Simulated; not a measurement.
# La2Ge4B2Li, a composed functional: a self-consistent calculation at fixed positions

Program: an electronic-structure code (development build), plane waves with its own PAW datasets. The cell is a known structure type with other elements put in, at an estimated volume, with no exact symmetry. It was generated, and needn't be a real material.

## Input

Lengths are in Å, energies in eV and positions fractional. Keys for the starting density, mixing and convergence are left out.

```yaml
crystal:
  lattice:
    - [4.17281658, 0.00186875, -0.03432608]
    - [2.08166102, -10.59537404, -0.04781646]
    - [0.03618277, -0.01271835, -4.25725509]
  atoms:
    - { symbol: La, position: [0.168695, 0.66589, 0.00292] }
    - { symbol: La, position: [0.852845, 0.333026, 0.008404] }
    - { symbol: Ge, position: [0.045198, 0.900968, 0.459701] }
    - { symbol: Ge, position: [0.942978, 0.108518, 0.509605] }
    - { symbol: Ge, position: [0.419024, 0.114216, 0.988414] }
    - { symbol: Ge, position: [0.607723, 0.898109, 0.990685] }
    - { symbol: B, position: [0.265523, 0.424774, 0.516153] }
    - { symbol: B, position: [0.711721, 0.580873, 0.534354] }
    - { symbol: Li, position: [0.999867, 0.000277, 0.998664] }
kpoints:
  mp_grid: { grid: [5, 2, 4], shift: [0.5, 0.0, 0.5] }
magnetization:
  spin_polarized: false
scf:
  occupations: { method: fermi_dirac }
  lower_state_search: "off"
hamiltonian:
  pseudopotentials: { kind: paw }
  xc:
    exchange: { pbe: { weight: 1.0, kappa: 0.73, mu: 0.2026 } }
    correlation: pbesol
basis:
  ecutwfc: 420
```

## Result

- Free energy: -30164.9379 eV per cell, -3351.6598 eV per atom (its zero depends on the PAW datasets)
- Energy extrapolated to zero smearing: -30164.8417 eV per cell
- Valence electrons: 87
- k-points at the start of the run: 20
- Spin: not polarised

Electrons near each atom are the smooth valence density's integral over a sphere (radii in Å: La 1.40, Ge 1.40, B 1.15, Li 1.40). The spheres may overlap, only waves up to 11 Å⁻¹ are summed, and the values aren't ionic charges.

| Atom | Electrons |
|---|---|
| La 1 | 8.15 |
| La 2 | 8.17 |
| Ge 3 | 13.15 |
| Ge 4 | 13.12 |
| Ge 5 | 13.05 |
| Ge 6 | 13.08 |
| B 7 | 2.16 |
| B 8 | 2.17 |
| Li 9 | 4.02 |

Long-wave Fourier components of the smooth valence density, as its integral over the cell times exp(-iG·r), in electrons:

| h k l | d, Å | Re | Im |
|---|---|---|---|
| 0 1 0 | 10.596 | 30.3 | -1.41 |
| 0 2 0 | 5.298 | 8.98 | -0.93 |
| 0 0 1 | 4.257 | 11.3 | -0.45 |
| 1 0 0 | 4.095 | 11.0 | 1.86 |
| 1 1 0 | 4.093 | 5.51 | 2.45 |
| 0 1 1 | 3.958 | 1.48 | -0.96 |
| 0 1 -1 | 3.942 | -2.27 | 0.92 |
| 1 -1 0 | 3.594 | -0.39 | 2.05 |
| 1 2 0 | 3.591 | -8.99 | 2.92 |
| 0 3 0 | 3.532 | -5.46 | 1.94 |
| 0 2 1 | 3.328 | -1.76 | 0.31 |
| 0 2 -1 | 3.309 | -8.71 | 0.25 |
| 1 1 1 | 2.977 | -29.9 | -1.10 |
| 1 -2 0 | 2.975 | 9.15 | -0.66 |

This state isn't known to be the ground state.
